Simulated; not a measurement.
# F6CeCs2Bi, r2SCAN: a self-consistent calculation at fixed positions

Program: an electronic-structure code (development build), plane waves with its own PAW datasets. The cell is a known structure type with other elements put in, then strained and with its atoms displaced. It was generated, and needn't be a real material.

## Input

Lengths are in Å, energies in eV and positions fractional. Keys for the starting density, mixing and convergence are left out.

```yaml
crystal:
  lattice:
    - [0.025823, 4.649416, 4.767233]
    - [4.606512, 0.034751, 4.758305]
    - [4.566006, 4.599982, 0.075257]
  atoms:
    - { symbol: F, position: [0.764319, 0.223561, 0.229303] }
    - { symbol: F, position: [0.218858, 0.790665, 0.254544] }
    - { symbol: F, position: [0.213268, 0.758242, 0.807183] }
    - { symbol: F, position: [0.794536, 0.206388, 0.788631] }
    - { symbol: F, position: [0.223069, 0.269863, 0.768097] }
    - { symbol: F, position: [0.765099, 0.759626, 0.236931] }
    - { symbol: Ce, position: [0.497554, 0.479665, 0.48486] }
    - { symbol: Cs, position: [0.261622, 0.254022, 0.229862] }
    - { symbol: Cs, position: [0.732225, 0.775219, 0.75007] }
    - { symbol: Bi, position: [0.001634, 0.022801, 0.979001] }
kpoints:
  mp_grid: { grid: [4, 4, 4], shift: [0.5, 0.5, 0.0] }
magnetization:
  spin_polarized: false
scf:
  occupations: { method: cold, width: 0.0956 }
  lower_state_search: standard
hamiltonian:
  pseudopotentials: { kind: paw }
  xc: r2scan
basis:
  ecutwfc: 500
```

## Result

- Free energy: -35235.9771 eV per cell, -3523.5977 eV per atom (its zero depends on the PAW datasets)
- Energy extrapolated to zero smearing: -35235.9645 eV per cell
- Valence electrons: 87
- k-points at the start of the run: 32
- Spin: not polarised

Electrons near each atom are the smooth valence density's integral over a sphere (radii in Å: F 0.96, Ce 1.40, Cs 1.40, Bi 1.40). The spheres may overlap, only waves up to 11 Å⁻¹ are summed, and the values aren't ionic charges.

| Atom | Electrons |
|---|---|
| F 1 | 6.80 |
| F 2 | 6.75 |
| F 3 | 6.79 |
| F 4 | 6.88 |
| F 5 | 6.76 |
| F 6 | 6.71 |
| Ce 7 | 9.43 |
| Cs 8 | 6.71 |
| Cs 9 | 6.71 |
| Bi 10 | 13.37 |

Long-wave Fourier components of the smooth valence density, as its integral over the cell times exp(-iG·r), in electrons:

| h k l | d, Å | Re | Im |
|---|---|---|---|
| 1 1 1 | 5.402 | 6.59 | -2.46 |
| 1 0 0 | 5.363 | 8.98 | -0.24 |
| 0 1 0 | 5.350 | 8.42 | -2.63 |
| 0 0 1 | 5.288 | 9.73 | 0.13 |
| 1 1 0 | 4.724 | 20.4 | 2.22 |
| 1 0 1 | 4.607 | 21.4 | 2.99 |
| 0 1 1 | 4.573 | 20.9 | -0.33 |
| 2 1 1 | 3.328 | 10.5 | 4.75 |
| 1 2 1 | 3.309 | 9.47 | -0.84 |
| 0 1 -1 | 3.269 | 9.55 | -1.81 |
| 1 0 -1 | 3.263 | 10.3 | -3.41 |
| 1 -1 0 | 3.251 | 10.7 | 2.95 |
| 1 1 2 | 3.240 | 10.6 | 6.42 |
| 2 2 1 | 2.858 | 4.34 | -2.87 |

This state isn't known to be the ground state.
